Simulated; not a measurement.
# Sr2TeI6, a composed functional: a self-consistent calculation at fixed positions

Program: an electronic-structure code (development build), plane waves with its own PAW datasets. The cell is a known structure type with other elements put in, then strained and with its atoms displaced. It was generated, and needn't be a real material.

## Input

Lengths are in Å, energies in eV and positions fractional. Keys for the starting density, mixing and convergence are left out.

```yaml
crystal:
  lattice:
    - [-0.216024, 5.80146, 5.512136]
    - [5.759759, -0.384301, 5.680414]
    - [5.585671, 5.79565, -0.210213]
  atoms:
    - { symbol: Sr, position: [0.269321, 0.250831, 0.245] }
    - { symbol: Sr, position: [0.771156, 0.751436, 0.734629] }
    - { symbol: Te, position: [0.981811, 0.003398, 0.007514] }
    - { symbol: I, position: [0.744722, 0.222139, 0.272065] }
    - { symbol: I, position: [0.238304, 0.745012, 0.252197] }
    - { symbol: I, position: [0.244366, 0.756859, 0.770084] }
    - { symbol: I, position: [0.789132, 0.242483, 0.73872] }
    - { symbol: I, position: [0.24656, 0.206505, 0.758998] }
    - { symbol: I, position: [0.751864, 0.732703, 0.253647] }
kpoints:
  mp_grid: { grid: [3, 3, 3], shift: [0.5, 0.0, 0.0] }
magnetization:
  spin_polarized: false
scf:
  occupations: { method: fermi_dirac }
  lower_state_search: "off"
hamiltonian:
  pseudopotentials: { kind: paw }
  xc: { exchange: { rpbe: 0.53, pbe: 0.47 }, correlation: pbe }
basis:
  ecutwfc: 420
```

## Result

- Free energy: -59190.8631 eV per cell, -6576.7626 eV per atom (its zero depends on the PAW datasets)
- Energy extrapolated to zero smearing: -59190.7686 eV per cell
- Valence electrons: 138
- k-points at the start of the run: 14
- Spin: not polarised

Electrons near each atom are the smooth valence density's integral over a sphere (radii in Å: Sr 1.40, Te 1.40, I 1.40). The spheres may overlap, only waves up to 11 Å⁻¹ are summed, and the values aren't ionic charges.

| Atom | Electrons |
|---|---|
| Sr 1 | 7.83 |
| Sr 2 | 7.84 |
| Te 3 | 14.20 |
| I 4 | 15.11 |
| I 5 | 15.10 |
| I 6 | 15.12 |
| I 7 | 15.13 |
| I 8 | 15.15 |
| I 9 | 15.10 |

Long-wave Fourier components of the smooth valence density, as its integral over the cell times exp(-iG·r), in electrons:

| h k l | d, Å | Re | Im |
|---|---|---|---|
| 0 1 0 | 6.990 | 20.1 | 0.51 |
| 1 0 0 | 6.732 | 19.3 | 1.14 |
| 0 0 1 | 6.729 | 12.4 | -0.79 |
| 1 1 1 | 6.413 | 22.9 | 0.85 |
| 1 0 1 | 5.971 | 28.0 | -0.37 |
| 0 1 1 | 5.771 | 27.6 | 6.50 |
| 1 1 0 | 5.692 | 27.8 | -0.79 |
| 1 -1 0 | 4.295 | -1.54 | -0.64 |
| 0 1 -1 | 4.261 | -1.47 | -1.67 |
| 1 0 -1 | 4.074 | -2.23 | -8.52 |
| 1 2 1 | 4.032 | 0.62 | -9.38 |
| 1 1 2 | 4.018 | -1.45 | 6.56 |
| 2 1 1 | 3.992 | -0.76 | -1.92 |
| 1 -1 1 | 3.708 | 12.2 | 0.36 |

This state isn't known to be the ground state.
